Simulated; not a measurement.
# Ir5, r2SCAN: a self-consistent calculation at fixed positions

Program: an electronic-structure code (development build), plane waves with its own PAW datasets. The cell is a crystal's, with a point defect. It was generated, and needn't be a real material.

## Input

Lengths are in Å, energies in eV and positions fractional. Keys for the starting density, mixing and convergence are left out.

```yaml
crystal:
  lattice:
    - [5.469618, -0.030017, 0.0188]
    - [-2.760804, 4.652277, -0.108928]
    - [0.015405, -0.094168, 4.201818]
  atoms:
    - { symbol: Ir, position: [0.339281, 0.65736, 0.012326] }
    - { symbol: Ir, position: [0.70729, 0.365346, 0.996353] }
    - { symbol: Ir, position: [0.488528, 0.969581, 0.501624] }
    - { symbol: Ir, position: [0.467593, 0.500919, 0.472858] }
    - { symbol: Ir, position: [0.008754, 0.507287, 0.50415] }
kpoints:
  mp_grid: { grid: [4, 4, 4], shift: [0.0, 0.0, 0.0] }
magnetization:
  spin_polarized: false
scf:
  occupations: { method: fermi_dirac }
  lower_state_search: "off"
hamiltonian:
  pseudopotentials: { kind: paw }
  xc: r2scan
basis:
  ecutwfc: 500
```

## Result

- Free energy: -59737.7681 eV per cell, -11947.5536 eV per atom (its zero depends on the PAW datasets)
- Energy extrapolated to zero smearing: -59737.6331 eV per cell
- Valence electrons: 85
- k-points at the start of the run: 36
- Spin: not polarised

Electrons near each atom are the smooth valence density's integral over a sphere (radii in Å: Ir 1.40). The spheres may overlap, only waves up to 11 Å⁻¹ are summed, and the values aren't ionic charges.

| Atom | Electrons |
|---|---|
| Ir 1 | 16.17 |
| Ir 2 | 15.88 |
| Ir 3 | 16.11 |
| Ir 4 | 16.18 |
| Ir 5 | 16.19 |

Long-wave Fourier components of the smooth valence density, as its integral over the cell times exp(-iG·r), in electrons:

| h k l | d, Å | Re | Im |
|---|---|---|---|
| 1 -1 0 | 4.733 | -26.5 | 5.53 |
| 1 0 0 | 4.688 | -23.7 | -2.86 |
| 0 1 0 | 4.634 | -29.6 | 4.41 |
| 0 0 1 | 4.199 | -12.6 | -2.40 |
| 1 -1 1 | 3.186 | 2.01 | -4.74 |
| 0 1 -1 | 3.182 | -3.03 | -3.64 |
| 1 0 -1 | 3.153 | 2.97 | 2.40 |
| 1 0 1 | 3.103 | 0.44 | 6.84 |
| 1 -1 -1 | 3.098 | -0.60 | -0.91 |
| 0 1 1 | 3.046 | -1.30 | 0.17 |
| 2 -1 0 | 2.735 | 9.23 | -7.41 |
| 1 -2 0 | 2.702 | 9.21 | 1.03 |
| 1 1 0 | 2.677 | 8.04 | -3.45 |
| 2 -2 0 | 2.366 | 13.6 | 2.45 |

This state isn't known to be the ground state.
